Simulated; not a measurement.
# KMoP2O8, PBE: a self-consistent calculation at fixed positions

Program: an electronic-structure code (development build), plane waves with its own PAW datasets. The cell is a known structure type with other elements put in, then strained and with its atoms displaced. It was generated, and needn't be a real material.

## Input

Lengths are in Å, energies in eV and positions fractional. Keys for the starting density, mixing and convergence are left out.

```yaml
crystal:
  lattice:
    - [4.189179, 2.645124, -0.079802]
    - [4.242534, -2.728166, 0.063386]
    - [0.684112, 0.204814, -7.945148]
  atoms:
    - { symbol: K, position: [0.985522, 0.017414, 0.998114] }
    - { symbol: Mo, position: [0.001653, 0.005322, 0.494919] }
    - { symbol: P, position: [0.619273, 0.634983, 0.716814] }
    - { symbol: P, position: [0.356121, 0.364722, 0.287539] }
    - { symbol: O, position: [0.290707, 0.761267, 0.691617] }
    - { symbol: O, position: [0.226234, 0.722196, 0.316638] }
    - { symbol: O, position: [0.708037, 0.231256, 0.315417] }
    - { symbol: O, position: [0.766096, 0.281858, 0.689394] }
    - { symbol: O, position: [0.757847, 0.764139, 0.56167] }
    - { symbol: O, position: [0.233378, 0.238667, 0.439608] }
    - { symbol: O, position: [0.685715, 0.686964, 0.890564] }
    - { symbol: O, position: [0.318984, 0.316201, 0.115388] }
kpoints:
  mp_grid: { grid: [4, 4, 3], shift: [0.0, 0.0, 0.5] }
magnetization:
  spin_polarized: false
scf:
  occupations: { method: fermi_dirac }
  lower_state_search: "off"
hamiltonian:
  pseudopotentials: { kind: paw }
  xc: pbe
basis:
  ecutwfc: 420
```

## Result

- Free energy: -12549.1648 eV per cell, -1045.7637 eV per atom (its zero depends on the PAW datasets)
- Energy extrapolated to zero smearing: -12549.0749 eV per cell
- Valence electrons: 81
- k-points at the start of the run: 26
- Spin: not polarised

Electrons near each atom are the smooth valence density's integral over a sphere (radii in Å: K 1.40, Mo 1.40, P 1.39, O 0.95). The spheres may overlap, only waves up to 11 Å⁻¹ are summed, and the values aren't ionic charges.

| Atom | Electrons |
|---|---|
| K 1 | 7.82 |
| Mo 2 | 12.72 |
| P 3 | 9.28 |
| P 4 | 9.32 |
| O 5 | 5.89 |
| O 6 | 5.80 |
| O 7 | 5.80 |
| O 8 | 5.80 |
| O 9 | 5.82 |
| O 10 | 5.92 |
| O 11 | 5.82 |
| O 12 | 5.90 |

Long-wave Fourier components of the smooth valence density, as its integral over the cell times exp(-iG·r), in electrons:

| h k l | d, Å | Re | Im |
|---|---|---|---|
| 0 0 1 | 7.935 | -16.9 | -0.15 |
| 0 1 0 | 4.573 | 8.66 | -0.95 |
| 1 0 0 | 4.473 | 7.90 | 0.38 |
| 1 1 0 | 4.199 | 17.7 | -0.23 |
| 1 0 1 | 4.059 | -19.7 | 0.20 |
| 0 0 2 | 3.968 | 5.79 | 1.32 |
| 0 1 1 | 3.967 | -19.7 | -0.58 |
| 0 1 -1 | 3.957 | 7.77 | 0.30 |
| 1 1 1 | 3.855 | 8.51 | 0.50 |
| 1 0 -1 | 3.752 | 7.38 | 1.45 |
| 1 1 -1 | 3.582 | -20.1 | -0.15 |
| 1 0 2 | 3.113 | 14.9 | 1.91 |
| 1 1 2 | 3.020 | -4.27 | 0.04 |
| 0 1 2 | 3.001 | 13.6 | 0.20 |

This state isn't known to be the ground state.
